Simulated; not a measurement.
# Bi4Pr2Br2O7, PBE: a self-consistent calculation at fixed positions

Program: an electronic-structure code (development build), plane waves with its own PAW datasets. The cell is a crystal's, with a point defect. It was generated, and needn't be a real material.

## Input

Lengths are in Å, energies in eV and positions fractional. Keys for the starting density, mixing and convergence are left out.

```yaml
crystal:
  lattice:
    - [7.662338, -0.148967, -0.226829]
    - [-0.074483, 3.8665, 0.093659]
    - [3.565282, 0.14509, 9.236623]
  atoms:
    - { symbol: Bi, position: [0.389506, 0.498175, 0.724386] }
    - { symbol: Bi, position: [0.892163, 0.499297, 0.721989] }
    - { symbol: Bi, position: [0.106116, 0.500813, 0.276172] }
    - { symbol: Bi, position: [0.612034, 0.497431, 0.277725] }
    - { symbol: Pr, position: [0.998895, 0.005983, 0.999059] }
    - { symbol: Pr, position: [0.500544, 0.988007, 0.998229] }
    - { symbol: Br, position: [0.246137, 0.991006, 0.504813] }
    - { symbol: Br, position: [0.751936, 0.999863, 0.498416] }
    - { symbol: O, position: [0.335286, 0.999036, 0.840059] }
    - { symbol: O, position: [0.829751, 0.99728, 0.842709] }
    - { symbol: O, position: [0.079659, 0.506827, 0.838933] }
    - { symbol: O, position: [0.588418, 0.496546, 0.834183] }
    - { symbol: O, position: [0.171469, 0.994406, 0.160246] }
    - { symbol: O, position: [0.669346, 0.989843, 0.155861] }
    - { symbol: O, position: [0.917306, 0.5036, 0.16435] }
kpoints:
  mp_grid: { grid: [3, 5, 2], shift: [0.0, 0.0, 0.0] }
magnetization:
  spin_polarized: true
scf:
  occupations: { method: fermi_dirac }
hamiltonian:
  pseudopotentials: { kind: paw }
  xc: pbe
basis:
  ecutwfc: 420
```

## Result

- Free energy: -73002.2161 eV per cell, -4866.8144 eV per atom (its zero depends on the PAW datasets)
- Energy extrapolated to zero smearing: -73002.0241 eV per cell
- Valence electrons: 142
- k-points at the start of the run: 16
- Spin: collinear
- Total spin moment of the cell: about 3.9 μB

Electrons near each atom are the smooth valence density's integral over a sphere (radii in Å: Bi 1.40, Pr 1.40, Br 1.40, O 0.95). The spheres may overlap, only waves up to 11 Å⁻¹ are summed, and the values aren't ionic charges. The spin moments are the program's own, from other spheres that don't overlap.

| Atom | Electrons | Spin moment, μB |
|---|---|---|
| Bi 1 | 12.79 | 0.00 |
| Bi 2 | 12.81 | 0.00 |
| Bi 3 | 12.83 | 0.00 |
| Bi 4 | 12.75 | 0.00 |
| Pr 5 | 10.50 | 1.81 |
| Pr 6 | 10.49 | 1.85 |
| Br 7 | 6.08 | 0.00 |
| Br 8 | 6.08 | 0.00 |
| O 9 | 5.72 | -0.01 |
| O 10 | 5.71 | -0.01 |
| O 11 | 5.73 | -0.01 |
| O 12 | 5.72 | -0.01 |
| O 13 | 5.70 | -0.02 |
| O 14 | 5.69 | -0.02 |
| O 15 | 5.73 | -0.01 |

Long-wave Fourier components of the smooth valence density, as its integral over the cell times exp(-iG·r), in electrons:

| h k l | d, Å | Re | Im |
|---|---|---|---|
| 0 0 1 | 9.331 | 23.0 | 5.28 |
| 1 0 0 | 7.222 | 5.55 | 3.50 |
| 1 0 1 | 6.941 | 5.02 | -2.97 |
| 1 0 -1 | 4.966 | -0.39 | 5.85 |
| 1 0 2 | 4.697 | -0.47 | -5.32 |
| 0 0 2 | 4.665 | -30.5 | 4.90 |
| 0 1 0 | 3.861 | -10.6 | 1.11 |
| 2 0 1 | 3.824 | -20.4 | 0.25 |
| 0 1 1 | 3.627 | 16.4 | -3.25 |
| 2 0 0 | 3.611 | 11.0 | -4.19 |
| 0 1 -1 | 3.511 | 15.5 | 4.28 |
| 1 -1 0 | 3.482 | -4.86 | -2.40 |
| 2 0 2 | 3.470 | 8.37 | 4.45 |
| 1 0 -2 | 3.432 | -3.36 | 2.82 |

This state isn't known to be the ground state. An open f shell has many self-consistent states, and a run often ends in a higher one.
